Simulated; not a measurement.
# Zn6Ge3La2, PBE: a self-consistent calculation at fixed positions

Program: an electronic-structure code (development build), plane waves with its own PAW datasets. The cell is strained, with displaced atoms. It was generated, and needn't be a real material.

## Input

Lengths are in Å, energies in eV and positions fractional. Keys for the starting density, mixing and convergence are left out.

```yaml
crystal:
  lattice:
    - [7.622412, -0.019586, -0.039709]
    - [-3.828168, 6.696286, 0.024309]
    - [-0.021375, 0.002769, 4.117168]
  atoms:
    - { symbol: Zn, position: [0.176754, 0.975348, 0.961722] }
    - { symbol: Zn, position: [0.813962, 0.833262, 0.021587] }
    - { symbol: Zn, position: [0.991692, 0.204926, 0.04185] }
    - { symbol: Ge, position: [0.352192, 0.968497, 0.564407] }
    - { symbol: Ge, position: [0.60482, 0.59119, 0.483307] }
    - { symbol: Ge, position: [0.032443, 0.404083, 0.448993] }
    - { symbol: La, position: [0.363712, 0.727113, 0.005551] }
    - { symbol: La, position: [0.665457, 0.387792, 0.012249] }
    - { symbol: Zn, position: [0.6859, 0.969107, 0.471004] }
    - { symbol: Zn, position: [0.24417, 0.271759, 0.454249] }
    - { symbol: Zn, position: [0.99344, 0.711585, 0.462287] }
kpoints:
  mp_grid: { grid: [3, 3, 5], shift: [0.5, 0.5, 0.5] }
magnetization:
  spin_polarized: false
scf:
  occupations: { method: gaussian, width: 0.0243 }
  lower_state_search: "off"
hamiltonian:
  pseudopotentials: { kind: paw }
  xc: pbe
basis:
  ecutwfc: 420
```

## Result

- Free energy: -45300.5350 eV per cell, -4118.2305 eV per atom (its zero depends on the PAW datasets)
- Energy extrapolated to zero smearing: -45300.5344 eV per cell
- Valence electrons: 136
- k-points at the start of the run: 23
- Spin: not polarised

Electrons near each atom are the smooth valence density's integral over a sphere (radii in Å: Zn 1.40, Ge 1.40, La 1.40). The spheres may overlap, only waves up to 11 Å⁻¹ are summed, and the values aren't ionic charges.

| Atom | Electrons |
|---|---|
| Zn 1 | 11.64 |
| Zn 2 | 11.51 |
| Zn 3 | 11.55 |
| Ge 4 | 13.41 |
| Ge 5 | 13.25 |
| Ge 6 | 13.25 |
| La 7 | 8.41 |
| La 8 | 8.31 |
| Zn 9 | 11.31 |
| Zn 10 | 11.38 |
| Zn 11 | 11.44 |

Long-wave Fourier components of the smooth valence density, as its integral over the cell times exp(-iG·r), in electrons:

| h k l | d, Å | Re | Im |
|---|---|---|---|
| 0 1 0 | 6.686 | 9.48 | 7.79 |
| 1 -1 0 | 6.636 | 10.3 | 1.07 |
| 1 0 0 | 6.607 | 11.9 | -3.67 |
| 0 0 1 | 4.117 | -19.9 | -9.38 |
| 1 -2 0 | 3.857 | -21.0 | -4.50 |
| 1 1 0 | 3.839 | -15.5 | -20.9 |
| 2 -1 0 | 3.811 | -13.7 | 17.5 |
| 1 -1 -1 | 3.514 | -1.08 | 3.26 |
| 0 1 1 | 3.508 | 9.43 | 7.16 |
| 1 0 -1 | 3.507 | 3.28 | 12.9 |
| 0 1 -1 | 3.504 | 17.2 | -9.27 |
| 1 -1 1 | 3.483 | 17.6 | -5.98 |
| 1 0 1 | 3.481 | 14.8 | -3.17 |
| 0 2 0 | 3.343 | 1.92 | 14.9 |

This state isn't known to be the ground state.
